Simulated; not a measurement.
# Ir2LiO6Ag3, r2SCAN: a self-consistent calculation at fixed positions

Program: an electronic-structure code (development build), plane waves with its own PAW datasets. The cell is a slab in vacuum. It was generated, and needn't be a real material.

## Input

Lengths are in Å, energies in eV and positions fractional. Keys for the starting density, mixing and convergence are left out.

```yaml
crystal:
  lattice:
    - [5.257175, 0.0, 0.0]
    - [-0.901303, -6.394659, 0.0]
    - [0.0, 0.0, 21.1637922]
  atoms:
    - { symbol: Ir, position: [0.716166, 0.884907, 0.55516184] }
    - { symbol: Ir, position: [0.706828, 0.980487, 0.42282225] }
    - { symbol: Li, position: [0.214975, 0.922064, 0.49216787] }
    - { symbol: O, position: [0.351126, 0.012328, 0.5743535] }
    - { symbol: O, position: [0.020701, 0.781529, 0.40162935] }
    - { symbol: O, position: [0.400795, 0.118378, 0.42679404] }
    - { symbol: O, position: [0.528486, 0.735549, 0.46827278] }
    - { symbol: O, position: [0.036649, 0.728091, 0.5430703] }
    - { symbol: O, position: [0.884854, 0.061805, 0.49803786] }
    - { symbol: Ag, position: [0.500046, 0.455933, 0.46072096] }
    - { symbol: Ag, position: [0.956651, 0.379675, 0.52510732] }
    - { symbol: Ag, position: [0.442007, 0.331753, 0.59837066] }
kpoints:
  mp_grid: { grid: [4, 3, 1], shift: [0.0, 0.5, 0.0] }
magnetization:
  spin_polarized: false
scf:
  occupations: { method: fermi_dirac }
  lower_state_search: "off"
hamiltonian:
  pseudopotentials: { kind: paw }
  xc: r2scan
efield:
  axis: 3
  dipole_correction: true
  amplitude: 0.163
basis:
  ecutwfc: 500
```

## Result

- Free energy: -50306.0125 eV per cell, -4192.1677 eV per atom (its zero depends on the PAW datasets)
- Energy extrapolated to zero smearing: -50305.8293 eV per cell
- Valence electrons: 130
- k-points at the start of the run: 7
- Spin: not polarised

Electrons near each atom are the smooth valence density's integral over a sphere (radii in Å: Ir 1.40, Li 1.40, O 0.95, Ag 1.40). The spheres may overlap, only waves up to 11 Å⁻¹ are summed, and the values aren't ionic charges.

| Atom | Electrons |
|---|---|
| Ir 1 | 16.00 |
| Ir 2 | 16.08 |
| Li 3 | 3.90 |
| O 4 | 5.48 |
| O 5 | 5.33 |
| O 6 | 5.56 |
| O 7 | 5.73 |
| O 8 | 5.50 |
| O 9 | 5.86 |
| Ag 10 | 18.35 |
| Ag 11 | 17.96 |
| Ag 12 | 17.90 |

Long-wave Fourier components of the smooth valence density, as its integral over the cell times exp(-iG·r), in electrons:

| h k l | d, Å | Re | Im |
|---|---|---|---|
| 0 0 1 | 21.164 | -119 | 3.82 |
| 0 0 2 | 10.582 | 89.1 | -6.06 |
| 0 0 3 | 7.055 | -50.4 | 5.95 |
| 0 1 0 | 6.395 | 5.63 | -7.94 |
| 0 1 1 | 6.121 | 4.04 | 0.68 |
| 0 1 -1 | 6.121 | -12.4 | 12.5 |
| 0 1 2 | 5.473 | -12.2 | 5.62 |
| 0 1 -2 | 5.473 | 12.5 | -12.1 |
| 0 0 4 | 5.291 | 13.8 | -3.87 |
| 1 0 0 | 5.206 | -19.9 | 17.7 |
| 1 0 1 | 5.055 | 21.2 | -19.1 |
| 1 0 -1 | 5.055 | 11.6 | -15.3 |
| 0 1 3 | 4.738 | 15.9 | -7.75 |
| 0 1 -3 | 4.738 | -5.09 | 6.80 |

This state isn't known to be the ground state.
